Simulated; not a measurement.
# K2OsBr5, PBE: a self-consistent calculation at fixed positions

Program: an electronic-structure code (development build), plane waves with its own PAW datasets. The cell is a crystal's, with a point defect. It was generated, and needn't be a real material.

## Input

Lengths are in Å, energies in eV and positions fractional. Keys for the starting density, mixing and convergence are left out.

```yaml
crystal:
  lattice:
    - [-0.104516, 4.856763, 5.049996]
    - [5.012178, -0.043163, 4.988643]
    - [5.272479, 5.055711, -0.303464]
  atoms:
    - { symbol: K, position: [0.261574, 0.238526, 0.250244] }
    - { symbol: K, position: [0.75436, 0.741658, 0.751176] }
    - { symbol: Os, position: [0.004239, 0.996104, 0.990257] }
    - { symbol: Br, position: [0.762335, 0.245082, 0.241945] }
    - { symbol: Br, position: [0.254076, 0.750102, 0.246131] }
    - { symbol: Br, position: [0.240713, 0.766374, 0.74767] }
    - { symbol: Br, position: [0.240825, 0.253153, 0.757819] }
    - { symbol: Br, position: [0.752059, 0.749026, 0.248709] }
kpoints:
  mp_grid: { grid: [3, 3, 3], shift: [0.5, 0.5, 0.5] }
magnetization:
  spin_polarized: false
scf:
  occupations: { method: fermi_dirac, width: 0.0248 }
  lower_state_search: "off"
hamiltonian:
  pseudopotentials: { kind: paw }
  xc: pbe
total_charge: 1
basis:
  ecutwfc: 420
```

## Result

- Free energy: -28385.3861 eV per cell, -3548.1733 eV per atom (its zero depends on the PAW datasets)
- Energy extrapolated to zero smearing: -28385.3674 eV per cell
- Valence electrons: 68
- k-points at the start of the run: 14
- Spin: not polarised

Electrons near each atom are the smooth valence density's integral over a sphere (radii in Å: K 1.40, Os 1.40, Br 1.40). The spheres may overlap, only waves up to 11 Å⁻¹ are summed, and the values aren't ionic charges.

| Atom | Electrons |
|---|---|
| K 1 | 7.78 |
| K 2 | 7.77 |
| Os 3 | 14.46 |
| Br 4 | 6.00 |
| Br 5 | 5.98 |
| Br 6 | 6.05 |
| Br 7 | 6.02 |
| Br 8 | 6.00 |

Long-wave Fourier components of the smooth valence density, as its integral over the cell times exp(-iG·r), in electrons:

| h k l | d, Å | Re | Im |
|---|---|---|---|
| 0 0 1 | 6.193 | 14.4 | -4.98 |
| 1 0 0 | 5.875 | 14.2 | -5.94 |
| 0 1 0 | 5.797 | 14.2 | 5.86 |
| 1 1 1 | 5.729 | 13.6 | -4.82 |
| 0 1 1 | 5.183 | 3.86 | 0.17 |
| 1 1 0 | 5.157 | 3.80 | -0.97 |
| 1 0 1 | 4.972 | 14.1 | 1.37 |
| 1 0 -1 | 3.789 | 10.7 | -1.72 |
| 0 1 -1 | 3.665 | 18.4 | 0.01 |
| 1 1 2 | 3.640 | 18.4 | 0.76 |
| 1 -1 0 | 3.539 | 18.1 | -1.86 |
| 1 2 1 | 3.536 | 10.6 | 2.12 |
| 2 1 1 | 3.500 | 17.9 | -0.47 |
| 0 1 2 | 3.213 | 9.22 | -1.80 |

This state isn't known to be the ground state.
